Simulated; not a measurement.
# PCu3K3, a composed functional: a self-consistent calculation at fixed positions

Program: an electronic-structure code (development build), plane waves with its own PAW datasets. The cell is a crystal's, with a point defect. It was generated, and needn't be a real material.

## Input

Lengths are in Å, energies in eV and positions fractional. Keys for the starting density, mixing and convergence are left out.

```yaml
crystal:
  lattice:
    - [2.879711, 4.955433, 0.020678]
    - [-3.062611, 5.06103, 0.051979]
    - [0.024613, -3.290101, 6.771154]
  atoms:
    - { symbol: P, position: [0.74115, 0.749782, 0.232368] }
    - { symbol: Cu, position: [0.500302, 0.502328, 0.006175] }
    - { symbol: Cu, position: [0.001221, 0.483488, 0.989311] }
    - { symbol: Cu, position: [0.507606, 0.993641, 0.993696] }
    - { symbol: K, position: [0.499835, 0.513477, 0.511748] }
    - { symbol: K, position: [0.055875, 0.11478, 0.265607] }
    - { symbol: K, position: [0.897518, 0.903374, 0.715793] }
kpoints:
  mp_grid: { grid: [4, 4, 3], shift: [0.5, 0.0, 0.0] }
magnetization:
  spin_polarized: false
scf:
  occupations: { method: fermi_dirac }
  lower_state_search: "off"
hamiltonian:
  pseudopotentials: { kind: paw }
  xc:
    exchange: { pbe: { weight: 1.0, kappa: 0.647, mu: 0.2441 } }
    correlation: { pbe: { weight: 1.0, beta: 0.0361 } }
basis:
  ecutwfc: 420
```

## Result

- Free energy: -25325.2059 eV per cell, -3617.8866 eV per atom (its zero depends on the PAW datasets)
- Energy extrapolated to zero smearing: -25325.1554 eV per cell
- Valence electrons: 89
- k-points at the start of the run: 24
- Spin: not polarised

Electrons near each atom are the smooth valence density's integral over a sphere (radii in Å: P 1.39, Cu 1.40, K 1.40). The spheres may overlap, only waves up to 11 Å⁻¹ are summed, and the values aren't ionic charges.

| Atom | Electrons |
|---|---|
| P 1 | 4.49 |
| Cu 2 | 18.29 |
| Cu 3 | 18.24 |
| Cu 4 | 18.28 |
| K 5 | 7.83 |
| K 6 | 7.85 |
| K 7 | 7.84 |

Long-wave Fourier components of the smooth valence density, as its integral over the cell times exp(-iG·r), in electrons:

| h k l | d, Å | Re | Im |
|---|---|---|---|
| 0 0 1 | 6.795 | 44.3 | -2.53 |
| 0 1 0 | 5.050 | -13.0 | 2.69 |
| 1 0 0 | 4.881 | -12.1 | 5.95 |
| 1 1 -1 | 4.845 | -12.5 | -2.33 |
| 0 1 -1 | 4.595 | -7.13 | -1.57 |
| 1 1 0 | 4.518 | -8.23 | -1.94 |
| 1 0 -1 | 4.513 | -9.10 | 0.57 |
| 0 1 1 | 3.666 | -15.7 | -1.36 |
| 1 0 1 | 3.577 | -14.3 | 0.16 |
| 1 1 -2 | 3.546 | -14.9 | 3.19 |
| 0 0 2 | 3.397 | 38.3 | -0.35 |
| 1 1 1 | 3.183 | -30.4 | -2.48 |
| 0 1 -2 | 3.181 | -30.4 | -1.59 |
| 1 0 -2 | 3.169 | -30.8 | -4.35 |

This state isn't known to be the ground state.
